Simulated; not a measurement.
# AgLa, PBE: a self-consistent calculation at fixed positions

Program: an electronic-structure code (development build), plane waves with its own PAW datasets. The cell is a known structure type with other elements put in, then strained and with its atoms displaced. It was generated, and needn't be a real material.

## Input

Lengths are in Å, energies in eV and positions fractional. Keys for the starting density, mixing and convergence are left out.

```yaml
crystal:
  lattice:
    - [3.655637, -0.039712, -0.011978]
    - [-0.039712, 3.709668, 0.007828]
    - [-0.011978, 0.007828, 3.780001]
  atoms:
    - { symbol: Ag, position: [0.997674, 0.012402, 0.008233] }
    - { symbol: La, position: [0.490102, 0.484277, 0.505926] }
kpoints:
  mp_grid: { grid: [5, 5, 5], shift: [0.5, 0.5, 0.5] }
magnetization:
  spin_polarized: false
scf:
  occupations: { method: fermi_dirac, width: 0.0764 }
  lower_state_search: "off"
hamiltonian:
  pseudopotentials: { kind: paw }
  xc: pbe
basis:
  ecutwfc: 420
```

## Result

- Free energy: -13841.0936 eV per cell, -6920.5468 eV per atom (its zero depends on the PAW datasets)
- Energy extrapolated to zero smearing: -13841.0722 eV per cell
- Valence electrons: 30
- k-points at the start of the run: 63
- Spin: not polarised

Electrons near each atom are the smooth valence density's integral over a sphere (radii in Å: Ag 1.40, La 1.40). The spheres may overlap, only waves up to 11 Å⁻¹ are summed, and the values aren't ionic charges.

| Atom | Electrons |
|---|---|
| Ag 1 | 18.14 |
| La 2 | 8.25 |

Long-wave Fourier components of the smooth valence density, as its integral over the cell times exp(-iG·r), in electrons:

| h k l | d, Å | Re | Im |
|---|---|---|---|
| 0 0 1 | 3.780 | 8.99 | -0.55 |
| 0 1 0 | 3.709 | 8.99 | -1.67 |
| 1 0 0 | 3.655 | 9.02 | -0.12 |
| 0 1 1 | 2.653 | 14.4 | -1.29 |
| 0 1 -1 | 2.642 | 14.4 | 0.12 |
| 1 0 -1 | 2.636 | 14.4 | 1.06 |
| 1 -1 0 | 2.632 | 14.4 | 0.94 |
| 1 0 1 | 2.619 | 14.3 | -0.34 |
| 1 1 0 | 2.576 | 14.0 | -0.24 |
| 1 -1 -1 | 2.167 | 7.11 | 1.32 |
| 1 -1 1 | 2.152 | 7.16 | 0.51 |
| 1 1 -1 | 2.130 | 7.15 | -0.47 |
| 1 1 1 | 2.127 | 7.06 | -1.26 |
| 0 0 2 | 1.890 | 8.67 | -0.87 |

This state isn't known to be the ground state.
